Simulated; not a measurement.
# Pt4Si4Tm2, r2SCAN: a self-consistent calculation at fixed positions

Program: an electronic-structure code (development build), plane waves with its own PAW datasets. The cell is strained, with displaced atoms. It was generated, and needn't be a real material.

## Input

Lengths are in Å, energies in eV and positions fractional. Keys for the starting density, mixing and convergence are left out.

```yaml
crystal:
  lattice:
    - [-2.122792, 6.263399, 5.004786]
    - [4.221048, -0.020463, 0.015399]
    - [2.081865, 2.088281, -5.02249]
  atoms:
    - { symbol: Pt, position: [0.365981, 0.300861, 0.864591] }
    - { symbol: Pt, position: [0.871661, 0.244481, 0.376631] }
    - { symbol: Pt, position: [0.138383, 0.738028, 0.645093] }
    - { symbol: Pt, position: [0.611847, 0.738658, 0.146319] }
    - { symbol: Si, position: [0.186659, 0.333882, 0.452277] }
    - { symbol: Si, position: [0.691025, 0.363942, 0.95042] }
    - { symbol: Si, position: [0.31936, 0.668103, 0.054321] }
    - { symbol: Si, position: [0.821749, 0.619538, 0.544002] }
    - { symbol: Tm, position: [0.990299, 0.012359, 0.000501] }
    - { symbol: Tm, position: [0.486627, 0.005728, 0.483961] }
kpoints:
  mp_grid: { grid: [3, 5, 4], shift: [0.0, 0.0, 0.0] }
magnetization:
  spin_polarized: true
scf:
  occupations: { method: gaussian, width: 0.1691 }
hamiltonian:
  pseudopotentials: { kind: paw }
  xc: r2scan
basis:
  ecutwfc: 500
```

## Result

- Free energy: -78558.5316 eV per cell, -7855.8532 eV per atom (its zero depends on the PAW datasets)
- Energy extrapolated to zero smearing: -78558.4668 eV per cell
- Valence electrons: 134
- k-points at the start of the run: 31
- Spin: collinear
- Total spin moment of the cell: about 3.1 μB

Electrons near each atom are the smooth valence density's integral over a sphere (radii in Å: Pt 1.40, Si 1.40, Tm 1.40). The spheres may overlap, only waves up to 11 Å⁻¹ are summed, and the values aren't ionic charges. The spin moments are the program's own, from other spheres that don't overlap.

| Atom | Electrons | Spin moment, μB |
|---|---|---|
| Pt 1 | 17.36 | 0.00 |
| Pt 2 | 17.36 | 0.00 |
| Pt 3 | 17.39 | 0.00 |
| Pt 4 | 17.35 | 0.00 |
| Si 5 | 3.85 | 0.00 |
| Si 6 | 3.60 | 0.00 |
| Si 7 | 4.07 | 0.00 |
| Si 8 | 3.88 | 0.00 |
| Tm 9 | 20.71 | 1.55 |
| Tm 10 | 20.73 | 1.56 |

Long-wave Fourier components of the smooth valence density, as its integral over the cell times exp(-iG·r), in electrons:

| h k l | d, Å | Re | Im |
|---|---|---|---|
| 1 0 0 | 7.701 | -1.36 | -2.83 |
| 0 0 1 | 5.237 | -0.89 | -1.48 |
| 1 0 -1 | 5.026 | -21.3 | -3.23 |
| 0 1 0 | 3.902 | 25.5 | -1.56 |
| 1 -1 -1 | 3.881 | 32.5 | 3.58 |
| 1 0 1 | 3.862 | 35.5 | 4.28 |
| 2 0 0 | 3.850 | 28.0 | 5.72 |
| 1 -1 0 | 3.722 | 1.08 | 5.72 |
| 0 1 1 | 3.686 | -2.39 | -4.52 |
| 2 0 -1 | 3.617 | 2.44 | 4.35 |
| 2 -1 -1 | 3.282 | 0.40 | -3.80 |
| 1 1 0 | 3.280 | 4.41 | -0.72 |
| 2 -1 0 | 2.983 | -7.38 | 2.83 |
| 1 1 1 | 2.954 | -7.89 | 4.86 |

This state isn't known to be the ground state. An open f shell has many self-consistent states, and a run often ends in a higher one.
